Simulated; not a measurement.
# Ce4Co2BiSn4, PBE: a self-consistent calculation at fixed positions

Program: an electronic-structure code (development build), plane waves with its own PAW datasets. The cell is a known structure type with other elements put in, then strained and with its atoms displaced. It was generated, and needn't be a real material.

## Input

Lengths are in Å, energies in eV and positions fractional. Keys for the starting density, mixing and convergence are left out.

```yaml
crystal:
  lattice:
    - [-0.038998, 4.628545, -0.022518]
    - [8.35208, -2.385931, 0.126627]
    - [2.18687, 0.016283, -7.40286]
  atoms:
    - { symbol: Ce, position: [0.351592, 0.686253, 0.936929] }
    - { symbol: Ce, position: [0.654336, 0.315402, 0.052664] }
    - { symbol: Ce, position: [0.606834, 0.186626, 0.61444] }
    - { symbol: Ce, position: [0.418532, 0.821826, 0.382384] }
    - { symbol: Co, position: [0.222792, 0.441463, 0.371379] }
    - { symbol: Co, position: [0.796733, 0.578593, 0.619856] }
    - { symbol: Bi, position: [0.994353, 0.99891, 0.003415] }
    - { symbol: Sn, position: [0.051069, 0.125606, 0.34633] }
    - { symbol: Sn, position: [0.923862, 0.866885, 0.657147] }
    - { symbol: Sn, position: [0.200679, 0.423064, 0.715686] }
    - { symbol: Sn, position: [0.771589, 0.573736, 0.285214] }
kpoints:
  mp_grid: { grid: [4, 3, 3], shift: [0.0, 0.5, 0.5] }
magnetization:
  spin_polarized: false
scf:
  occupations: { method: fermi_dirac }
  lower_state_search: "off"
hamiltonian:
  pseudopotentials: { kind: paw }
  xc: pbe
basis:
  ecutwfc: 420
```

## Result

- Free energy: -73052.9699 eV per cell, -6641.1791 eV per atom (its zero depends on the PAW datasets)
- Energy extrapolated to zero smearing: -73052.4130 eV per cell
- Valence electrons: 153
- k-points at the start of the run: 19
- Spin: not polarised

Electrons near each atom are the smooth valence density's integral over a sphere (radii in Å: Ce 1.40, Co 1.39, Bi 1.40, Sn 1.40). The spheres may overlap, only waves up to 11 Å⁻¹ are summed, and the values aren't ionic charges.

| Atom | Electrons |
|---|---|
| Ce 1 | 9.29 |
| Ce 2 | 9.28 |
| Ce 3 | 9.30 |
| Ce 4 | 9.31 |
| Co 5 | 16.55 |
| Co 6 | 16.57 |
| Bi 7 | 12.85 |
| Sn 8 | 12.43 |
| Sn 9 | 12.48 |
| Sn 10 | 12.43 |
| Sn 11 | 12.45 |

Long-wave Fourier components of the smooth valence density, as its integral over the cell times exp(-iG·r), in electrons:

| h k l | d, Å | Re | Im |
|---|---|---|---|
| 0 1 0 | 8.023 | -20.8 | 1.96 |
| 0 0 1 | 7.432 | -25.5 | -0.28 |
| 0 1 1 | 6.378 | 7.83 | -1.24 |
| 0 1 -1 | 4.839 | 23.5 | -1.58 |
| 1 -1 0 | 4.469 | 21.2 | 2.63 |
| 1 0 0 | 4.424 | 21.0 | 3.07 |
| 0 2 1 | 4.012 | -14.2 | -1.89 |
| 0 2 0 | 4.011 | 21.2 | -1.44 |
| 1 0 1 | 3.949 | -12.7 | 1.08 |
| 1 -1 -1 | 3.947 | -11.1 | 1.30 |
| 0 1 2 | 3.784 | 19.2 | -0.99 |
| 1 -1 1 | 3.723 | 4.79 | -1.80 |
| 0 0 2 | 3.716 | -4.16 | 0.50 |
| 1 0 -1 | 3.670 | 3.19 | -3.38 |

This state isn't known to be the ground state.
